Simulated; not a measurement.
# Lu7Sb24, LDA: a self-consistent calculation at fixed positions

Program: an electronic-structure code (development build), plane waves with its own PAW datasets. The cell is a crystal's, with a point defect. It was generated, and needn't be a real material.

## Input

Lengths are in Å, energies in eV and positions fractional. Keys for the starting density, mixing and convergence are left out.

```yaml
crystal:
  lattice:
    - [9.520879, 0.020816, 0.107167]
    - [4.834839, 9.108137, 4.61711]
    - [0.107167, -0.176495, 9.480042]
  atoms:
    - { symbol: Lu, position: [0.007231, 0.004006, 0.996793] }
    - { symbol: Lu, position: [0.492963, 0.999446, 0.996524] }
    - { symbol: Lu, position: [0.494622, 0.999744, 0.502714] }
    - { symbol: Lu, position: [0.246068, 0.49704, 0.265647] }
    - { symbol: Lu, position: [0.98563, 0.009198, 0.498521] }
    - { symbol: Lu, position: [0.75419, 0.506842, 0.242864] }
    - { symbol: Lu, position: [0.254302, 0.507451, 0.745513] }
    - { symbol: Sb, position: [0.372059, 0.253602, 0.127241] }
    - { symbol: Sb, position: [0.875571, 0.247522, 0.12621] }
    - { symbol: Sb, position: [0.881272, 0.243306, 0.632912] }
    - { symbol: Sb, position: [0.635355, 0.740456, 0.371693] }
    - { symbol: Sb, position: [0.359067, 0.247274, 0.635846] }
    - { symbol: Sb, position: [0.115925, 0.745558, 0.384903] }
    - { symbol: Sb, position: [0.115826, 0.745879, 0.885507] }
    - { symbol: Sb, position: [0.625631, 0.736534, 0.870544] }
    - { symbol: Sb, position: [0.247849, 0.009484, 0.237468] }
    - { symbol: Sb, position: [0.999062, 0.503274, 0.993724] }
    - { symbol: Sb, position: [0.752951, 0.999552, 0.244945] }
    - { symbol: Sb, position: [0.748311, 0.005519, 0.75539] }
    - { symbol: Sb, position: [0.517789, 0.49441, 0.002324] }
    - { symbol: Sb, position: [0.498081, 0.512377, 0.487193] }
    - { symbol: Sb, position: [0.246102, 0.99944, 0.742147] }
    - { symbol: Sb, position: [0.000805, 0.500869, 0.497452] }
    - { symbol: Sb, position: [0.61637, 0.26203, 0.364162] }
    - { symbol: Sb, position: [0.364816, 0.759521, 0.112458] }
    - { symbol: Sb, position: [0.132213, 0.245441, 0.377198] }
    - { symbol: Sb, position: [0.119403, 0.246579, 0.873959] }
    - { symbol: Sb, position: [0.873642, 0.750163, 0.120127] }
    - { symbol: Sb, position: [0.876141, 0.742544, 0.623347] }
    - { symbol: Sb, position: [0.625673, 0.247856, 0.880016] }
    - { symbol: Sb, position: [0.372468, 0.761613, 0.618828] }
kpoints:
  mp_grid: { grid: [2, 2, 2], shift: [0.5, 0.0, 0.5] }
magnetization:
  spin_polarized: false
scf:
  occupations: { method: fermi_dirac }
  lower_state_search: "off"
hamiltonian:
  pseudopotentials: { kind: paw }
  xc: lda
basis:
  ecutwfc: 420
```

## Result

- Free energy: -253517.8129 eV per cell, -8177.9940 eV per atom (its zero depends on the PAW datasets)
- Energy extrapolated to zero smearing: -253517.5285 eV per cell
- Valence electrons: 535
- k-points at the start of the run: 4
- Spin: not polarised

Electrons near each atom are the smooth valence density's integral over a sphere (radii in Å: Lu 1.40, Sb 1.40). The spheres may overlap, only waves up to 11 Å⁻¹ are summed, and the values aren't ionic charges.

| Atom | Electrons |
|---|---|
| Lu 1 | 22.84 |
| Lu 2 | 22.80 |
| Lu 3 | 22.79 |
| Lu 4 | 22.81 |
| Lu 5 | 22.79 |
| Lu 6 | 22.81 |
| Lu 7 | 22.78 |
| Sb 8 | 13.08 |
| Sb 9 | 13.08 |
| Sb 10 | 13.06 |
| Sb 11 | 13.07 |
| Sb 12 | 13.11 |
| Sb 13 | 13.11 |
| Sb 14 | 13.09 |
| Sb 15 | 13.06 |
| Sb 16 | 13.08 |
| Sb 17 | 13.06 |
| Sb 18 | 13.07 |
| Sb 19 | 13.07 |
| Sb 20 | 13.05 |
| Sb 21 | 13.05 |
| Sb 22 | 13.12 |
| Sb 23 | 13.09 |
| Sb 24 | 13.09 |
| Sb 25 | 13.10 |
| Sb 26 | 13.11 |
| Sb 27 | 13.08 |
| Sb 28 | 13.11 |
| Sb 29 | 13.06 |
| Sb 30 | 13.05 |
| Sb 31 | 13.07 |

Long-wave Fourier components of the smooth valence density, as its integral over the cell times exp(-iG·r), in electrons:

| h k l | d, Å | Re | Im |
|---|---|---|---|
| 0 1 0 | 9.181 | 22.7 | -0.52 |
| 0 0 1 | 8.552 | 1.71 | -22.4 |
| 1 1 0 | 8.469 | -2.99 | 17.4 |
| 1 0 0 | 8.433 | 4.80 | -23.9 |
| 0 1 1 | 8.292 | 2.26 | 24.7 |
| 1 1 1 | 6.792 | -16.3 | -2.85 |
| 1 0 -1 | 6.640 | -24.6 | 3.78 |
| 1 0 1 | 5.523 | 22.1 | 4.64 |
| 1 1 -1 | 5.459 | 21.5 | -6.21 |
| 1 2 1 | 5.400 | 21.4 | -1.22 |
| 1 -1 -1 | 5.305 | 21.9 | -5.24 |
| 0 1 -1 | 5.232 | 4.31 | -25.8 |
| 1 2 0 | 5.160 | 1.72 | -27.8 |
| 1 -1 0 | 5.136 | 3.86 | 17.3 |

This state isn't known to be the ground state.
